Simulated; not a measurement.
# V4Hf2, r2SCAN: a self-consistent calculation at fixed positions

Program: an electronic-structure code (development build), plane waves with its own PAW datasets. The cell is a known structure type with other elements put in, at an estimated volume. It was generated, and needn't be a real material.

## Input

Lengths are in Å, energies in eV and positions fractional. Keys for the starting density, mixing and convergence are left out.

```yaml
crystal:
  lattice:
    - [0.0, 3.803812, 3.803812]
    - [3.803812, 0.0, 3.803812]
    - [3.803812, 3.803812, 0.0]
  atoms:
    - { symbol: V, position: [0.625, 0.625, 0.625] }
    - { symbol: V, position: [0.125, 0.625, 0.625] }
    - { symbol: V, position: [0.625, 0.625, 0.125] }
    - { symbol: V, position: [0.625, 0.125, 0.625] }
    - { symbol: Hf, position: [0.0, 0.0, 0.0] }
    - { symbol: Hf, position: [0.25, 0.25, 0.25] }
kpoints:
  mp_grid: { grid: [4, 4, 4], shift: [0.0, 0.0, 0.0] }
magnetization:
  spin_polarized: false
scf:
  occupations: { method: cold, width: 0.0101 }
  lower_state_search: "off"
hamiltonian:
  pseudopotentials: { kind: paw }
  xc: r2scan
basis:
  ecutwfc: 500
```

## Result

- Free energy: -43133.2729 eV per cell, -7188.8788 eV per atom (its zero depends on the PAW datasets)
- Energy extrapolated to zero smearing: -43133.2726 eV per cell
- Valence electrons: 104
- k-points at the start of the run: 8
- Spin: not polarised

Electrons near each atom are the smooth valence density's integral over a sphere (radii in Å: V 1.40, Hf 1.40). The spheres may overlap, only waves up to 11 Å⁻¹ are summed, and the values aren't ionic charges.

| Atom | Electrons |
|---|---|
| V 1 | 12.18 |
| V 2 | 12.18 |
| V 3 | 12.18 |
| V 4 | 12.18 |
| Hf 5 | 23.80 |
| Hf 6 | 23.80 |

Long-wave Fourier components of the smooth valence density, as its integral over the cell times exp(-iG·r), in electrons:

| h k l | d, Å | Re | Im |
|---|---|---|---|
| 0 0 1 | 4.392 | 6.45 | -6.45 |
| 0 1 0 | 4.392 | 6.45 | -6.45 |
| 1 0 0 | 4.392 | 6.45 | -6.45 |
| 1 1 1 | 4.392 | 6.45 | 6.45 |
| 0 1 -1 | 2.690 | 32.1 | 0.00 |
| 1 0 -1 | 2.690 | 32.1 | 0.00 |
| 1 1 2 | 2.690 | 32.1 | 0.00 |
| 1 2 1 | 2.690 | 32.1 | 0.00 |
| 1 -1 0 | 2.690 | 32.1 | 0.00 |
| 2 1 1 | 2.690 | 32.1 | 0.00 |
| 0 1 2 | 2.294 | 23.3 | 23.3 |
| 0 2 1 | 2.294 | 23.3 | 23.3 |
| 1 0 2 | 2.294 | 23.3 | 23.3 |
| 1 1 -1 | 2.294 | 23.3 | -23.3 |

This state isn't known to be the ground state.
